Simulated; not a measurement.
# Sb3PV2, a composed functional +U: a self-consistent calculation at fixed positions

Program: an electronic-structure code (development build), plane waves with its own PAW datasets. The cell is a crystal's, with a point defect. It was generated, and needn't be a real material.

## Input

Lengths are in Å, energies in eV and positions fractional. Keys for the starting density, mixing and convergence are left out.

```yaml
crystal:
  lattice:
    - [-3.271277, 3.268503, 2.657349]
    - [3.306775, -3.323943, 2.763084]
    - [3.261018, 3.313684, -2.72181]
  atoms:
    - { symbol: Sb, position: [0.654515, 0.162474, 0.75733] }
    - { symbol: P, position: [0.232037, 0.425417, 0.538944] }
    - { symbol: Sb, position: [0.386477, 0.920319, 0.22986] }
    - { symbol: Sb, position: [0.798608, 0.626105, 0.510637] }
    - { symbol: V, position: [0.223056, 0.241092, 0.034064] }
    - { symbol: V, position: [0.794974, 0.736302, 0.030599] }
kpoints:
  mp_grid: { grid: [4, 4, 4], shift: [0.0, 0.5, 0.5] }
magnetization:
  spin_polarized: false
scf:
  occupations: { method: fermi_dirac }
  lower_state_search: "off"
hamiltonian:
  pseudopotentials: { kind: paw }
  xc:
    exchange: { pbe: { weight: 1.0, kappa: 0.481, mu: 0.2597 } }
    correlation: lyp
  hubbard:
    projectors: all-electron-ortho-atomic
    sites: [{ species: V, l: d, u_eff: 3.99 }]
basis:
  ecutwfc: 420
```

## Result

- Free energy: -26085.4987 eV per cell, -4347.5831 eV per atom (its zero depends on the PAW datasets)
- Energy extrapolated to zero smearing: -26085.4560 eV per cell
- Valence electrons: 76
- k-points at the start of the run: 32
- Spin: not polarised

Electrons near each atom are the smooth valence density's integral over a sphere (radii in Å: Sb 1.40, P 1.39, V 1.40). The spheres may overlap, only waves up to 11 Å⁻¹ are summed, and the values aren't ionic charges.

| Atom | Electrons |
|---|---|
| Sb 1 | 13.40 |
| P 2 | 4.40 |
| Sb 3 | 13.47 |
| Sb 4 | 13.31 |
| V 5 | 12.21 |
| V 6 | 12.24 |

Eigenvalues of the Hubbard occupation matrices (for one spin):

- V 5 3d: 0.15 0.19 0.30 0.61 0.77
- V 6 3d: 0.17 0.20 0.41 0.48 0.77

Long-wave Fourier components of the smooth valence density, as its integral over the cell times exp(-iG·r), in electrons:

| h k l | d, Å | Re | Im |
|---|---|---|---|
| 1 -1 0 | 4.655 | 3.88 | -12.9 |
| 0 0 1 | 4.642 | 7.93 | -2.64 |
| 0 1 -1 | 4.225 | -2.73 | -1.32 |
| 0 1 0 | 4.206 | 4.81 | 2.40 |
| 1 0 -1 | 4.154 | 16.0 | -9.79 |
| 1 0 0 | 4.143 | -6.37 | 9.19 |
| 1 -1 1 | 3.291 | 8.12 | 0.72 |
| 1 -1 -1 | 3.284 | 11.9 | 7.21 |
| 1 1 -1 | 2.710 | 8.17 | -6.90 |
| 1 -2 1 | 2.614 | 13.2 | 3.00 |
| 1 -2 0 | 2.608 | -23.5 | -2.49 |
| 0 1 -2 | 2.596 | -19.0 | 8.16 |
| 0 1 1 | 2.583 | 17.2 | -8.09 |
| 1 0 -2 | 2.578 | 17.5 | 5.34 |

This state isn't known to be the ground state.
